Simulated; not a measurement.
# Rb2PtCl6, a composed functional: a self-consistent calculation at fixed positions

Program: an electronic-structure code (development build), plane waves with its own PAW datasets. The cell is a known structure type with other elements put in, at an estimated volume, with no exact symmetry. It was generated, and needn't be a real material.

## Input

Lengths are in Å, energies in eV and positions fractional. Keys for the starting density, mixing and convergence are left out.

```yaml
crystal:
  lattice:
    - [0.0094961, 4.92028316, 4.91191197]
    - [4.90188297, -0.0058369, 4.92724497]
    - [4.89009097, 4.92382317, 0.0059551]
  atoms:
    - { symbol: Rb, position: [0.249363, 0.240825, 0.241908] }
    - { symbol: Rb, position: [0.744581, 0.740305, 0.751399] }
    - { symbol: Pt, position: [0.995891, 0.996318, 0.000186] }
    - { symbol: Cl, position: [0.747644, 0.233004, 0.254081] }
    - { symbol: Cl, position: [0.249584, 0.768632, 0.240148] }
    - { symbol: Cl, position: [0.251946, 0.732449, 0.758171] }
    - { symbol: Cl, position: [0.766853, 0.235404, 0.749965] }
    - { symbol: Cl, position: [0.231276, 0.237149, 0.768336] }
    - { symbol: Cl, position: [0.769945, 0.75989, 0.219107] }
kpoints:
  mp_grid: { grid: [3, 3, 3], shift: [0.5, 0.5, 0.5] }
magnetization:
  spin_polarized: false
scf:
  occupations: { method: fermi_dirac }
  lower_state_search: "off"
hamiltonian:
  pseudopotentials: { kind: paw }
  xc:
    exchange: { pbe: { weight: 1.0, kappa: 0.858, mu: 0.2203 } }
    correlation: pbe
basis:
  ecutwfc: 420
```

## Result

- Free energy: -25554.7242 eV per cell, -2839.4138 eV per atom (its zero depends on the PAW datasets)
- Energy extrapolated to zero smearing: -25554.7238 eV per cell
- Valence electrons: 78
- k-points at the start of the run: 14
- Spin: not polarised

Electrons near each atom are the smooth valence density's integral over a sphere (radii in Å: Rb 1.40, Pt 1.40, Cl 1.28). The spheres may overlap, only waves up to 11 Å⁻¹ are summed, and the values aren't ionic charges.

| Atom | Electrons |
|---|---|
| Rb 1 | 7.46 |
| Rb 2 | 7.46 |
| Pt 3 | 17.00 |
| Cl 4 | 6.19 |
| Cl 5 | 6.18 |
| Cl 6 | 6.16 |
| Cl 7 | 6.21 |
| Cl 8 | 6.24 |
| Cl 9 | 6.28 |

Long-wave Fourier components of the smooth valence density, as its integral over the cell times exp(-iG·r), in electrons:

| h k l | d, Å | Re | Im |
|---|---|---|---|
| 0 1 0 | 5.683 | 17.3 | 0.36 |
| 1 1 1 | 5.674 | 15.6 | 0.75 |
| 0 0 1 | 5.665 | 18.0 | 0.08 |
| 1 0 0 | 5.660 | 16.9 | 0.31 |
| 1 0 1 | 4.925 | 12.5 | 0.05 |
| 1 1 0 | 4.917 | 12.5 | 0.14 |
| 0 1 1 | 4.891 | 12.4 | -0.76 |
| 0 1 -1 | 3.483 | 13.5 | 2.50 |
| 2 1 1 | 3.476 | 13.3 | 3.03 |
| 1 2 1 | 3.475 | 13.3 | 0.07 |
| 1 -1 0 | 3.471 | 13.5 | 0.76 |
| 1 1 2 | 3.470 | 13.2 | 2.18 |
| 1 0 -1 | 3.460 | 13.6 | -0.36 |
| 1 -1 1 | 2.971 | 9.97 | 0.05 |

This state isn't known to be the ground state.
